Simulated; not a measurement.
# Ta4S8Al, BLYP: a self-consistent calculation at fixed positions

Program: an electronic-structure code (development build), plane waves with its own PAW datasets. The cell is a known structure type with other elements put in, at an estimated volume, with no exact symmetry. It was generated, and needn't be a real material.

## Input

Lengths are in Å, energies in eV and positions fractional. Keys for the starting density, mixing and convergence are left out.

```yaml
crystal:
  lattice:
    - [6.53912482, 0.05674355, 0.12107397]
    - [3.28184837, 6.03038828, -0.18576469]
    - [3.34816089, 1.78187889, 5.64423894]
  atoms:
    - { symbol: Ta, position: [0.402949, 0.406334, 0.393809] }
    - { symbol: S, position: [0.637877, 0.638169, 0.61967] }
    - { symbol: S, position: [0.640142, 0.637282, 0.097731] }
    - { symbol: S, position: [0.081415, 0.655173, 0.65506] }
    - { symbol: S, position: [0.635839, 0.111255, 0.638352] }
    - { symbol: Al, position: [0.998372, 0.985739, 0.009924] }
    - { symbol: S, position: [0.138185, 0.146642, 0.597392] }
    - { symbol: S, position: [0.601817, 0.146174, 0.144042] }
    - { symbol: S, position: [0.155958, 0.599734, 0.138231] }
    - { symbol: S, position: [0.134977, 0.136553, 0.134269] }
    - { symbol: Ta, position: [0.404737, 0.395361, 0.812841] }
    - { symbol: Ta, position: [0.824295, 0.401201, 0.399508] }
    - { symbol: Ta, position: [0.409709, 0.810479, 0.397923] }
kpoints:
  mp_grid: { grid: [4, 3, 3], shift: [0.5, 0.0, 0.5] }
magnetization:
  spin_polarized: false
scf:
  occupations: { method: methfessel_paxton, width: 0.1036 }
  lower_state_search: "off"
hamiltonian:
  pseudopotentials: { kind: paw }
  xc: blyp
basis:
  ecutwfc: 420
```

## Result

- Free energy: -47627.6450 eV per cell, -3663.6650 eV per atom (its zero depends on the PAW datasets)
- Energy extrapolated to zero smearing: -47627.6431 eV per cell
- Valence electrons: 103
- k-points at the start of the run: 18
- Spin: not polarised

Electrons near each atom are the smooth valence density's integral over a sphere (radii in Å: Ta 1.40, S 1.32, Al 1.40). The spheres may overlap, only waves up to 11 Å⁻¹ are summed, and the values aren't ionic charges.

| Atom | Electrons |
|---|---|
| Ta 1 | 11.74 |
| S 2 | 6.02 |
| S 3 | 5.77 |
| S 4 | 5.64 |
| S 5 | 5.81 |
| Al 6 | 2.61 |
| S 7 | 5.62 |
| S 8 | 5.70 |
| S 9 | 5.69 |
| S 10 | 5.62 |
| Ta 11 | 11.75 |
| Ta 12 | 11.87 |
| Ta 13 | 11.75 |

Long-wave Fourier components of the smooth valence density, as its integral over the cell times exp(-iG·r), in electrons:

| h k l | d, Å | Re | Im |
|---|---|---|---|
| 0 1 0 | 5.800 | -20.2 | -8.78 |
| 0 0 1 | 5.649 | -19.4 | -9.44 |
| 1 1 1 | 5.440 | -17.9 | 10.9 |
| 1 0 0 | 5.300 | -19.2 | -7.58 |
| 1 0 1 | 4.891 | 7.73 | -0.65 |
| 1 1 0 | 4.796 | 8.14 | -0.55 |
| 0 1 1 | 4.704 | 8.23 | 0.24 |
| 0 1 -1 | 3.605 | 3.43 | -0.81 |
| 1 2 1 | 3.425 | 2.99 | -1.26 |
| 1 1 2 | 3.394 | 2.63 | -3.67 |
| 1 -1 0 | 3.387 | 3.61 | 0.03 |
| 1 0 -1 | 3.295 | 3.20 | -1.50 |
| 2 1 1 | 3.268 | 2.40 | -1.07 |
| 1 -1 1 | 3.025 | 8.09 | 8.07 |

This state isn't known to be the ground state.
